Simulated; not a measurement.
# SrGaSiGe, r2SCAN: a self-consistent calculation at fixed positions

Program: an electronic-structure code (development build), plane waves with its own PAW datasets. The cell is a known structure type with other elements put in, at an estimated volume. It was generated, and needn't be a real material.

## Input

Lengths are in Å, energies in eV and positions fractional. Keys for the starting density, mixing and convergence are left out.

```yaml
crystal:
  lattice:
    - [2.189043, 3.791533, 0.0]
    - [-2.189043, 3.791533, 0.0]
    - [0.0, 0.0, 5.22943]
  atoms:
    - { symbol: Sr, position: [0.0, 0.0, 0.0] }
    - { symbol: Ga, position: [0.6667, 0.6666, 0.5494] }
    - { symbol: Si, position: [0.6667, 0.6666, 0.9031] }
    - { symbol: Ge, position: [0.3333, 0.3334, 0.4444] }
kpoints:
  mp_grid: { grid: [5, 5, 4], shift: [0.0, 0.0, 0.5] }
magnetization:
  spin_polarized: false
scf:
  occupations: { method: fermi_dirac }
  lower_state_search: "off"
hamiltonian:
  pseudopotentials: { kind: paw }
  xc: r2scan
basis:
  ecutwfc: 500
```

## Result

- Free energy: -12282.7461 eV per cell, -3070.6865 eV per atom (its zero depends on the PAW datasets)
- Energy extrapolated to zero smearing: -12282.7024 eV per cell
- Valence electrons: 41
- k-points at the start of the run: 30
- Spin: not polarised

Electrons near each atom are the smooth valence density's integral over a sphere (radii in Å: Sr 1.40, Ga 1.40, Si 1.40, Ge 1.40). The spheres may overlap, only waves up to 11 Å⁻¹ are summed, and the values aren't ionic charges.

| Atom | Electrons |
|---|---|
| Sr 1 | 8.32 |
| Ga 2 | 12.62 |
| Si 3 | 4.18 |
| Ge 4 | 12.81 |

Long-wave Fourier components of the smooth valence density, as its integral over the cell times exp(-iG·r), in electrons:

| h k l | d, Å | Re | Im |
|---|---|---|---|
| 0 0 1 | 5.229 | -12.5 | 0.85 |
| 0 1 0 | 3.792 | -5.66 | 1.06 |
| 1 0 0 | 3.792 | -5.65 | 1.06 |
| 1 1 0 | 3.792 | -5.65 | -1.06 |
| 0 1 1 | 3.070 | 7.23 | 1.14 |
| 0 1 -1 | 3.070 | 19.2 | 1.33 |
| 1 0 1 | 3.070 | 7.22 | 1.14 |
| 1 0 -1 | 3.070 | 19.2 | 1.33 |
| 1 1 1 | 3.070 | 19.2 | -1.33 |
| 1 1 -1 | 3.070 | 7.22 | -1.14 |
| 0 0 2 | 2.615 | 17.7 | 1.46 |
| 1 -1 0 | 2.189 | 18.2 | 0.00 |
| 1 2 0 | 2.189 | 18.2 | 0.00 |
| 2 1 0 | 2.189 | 18.2 | 0.00 |

This state isn't known to be the ground state.
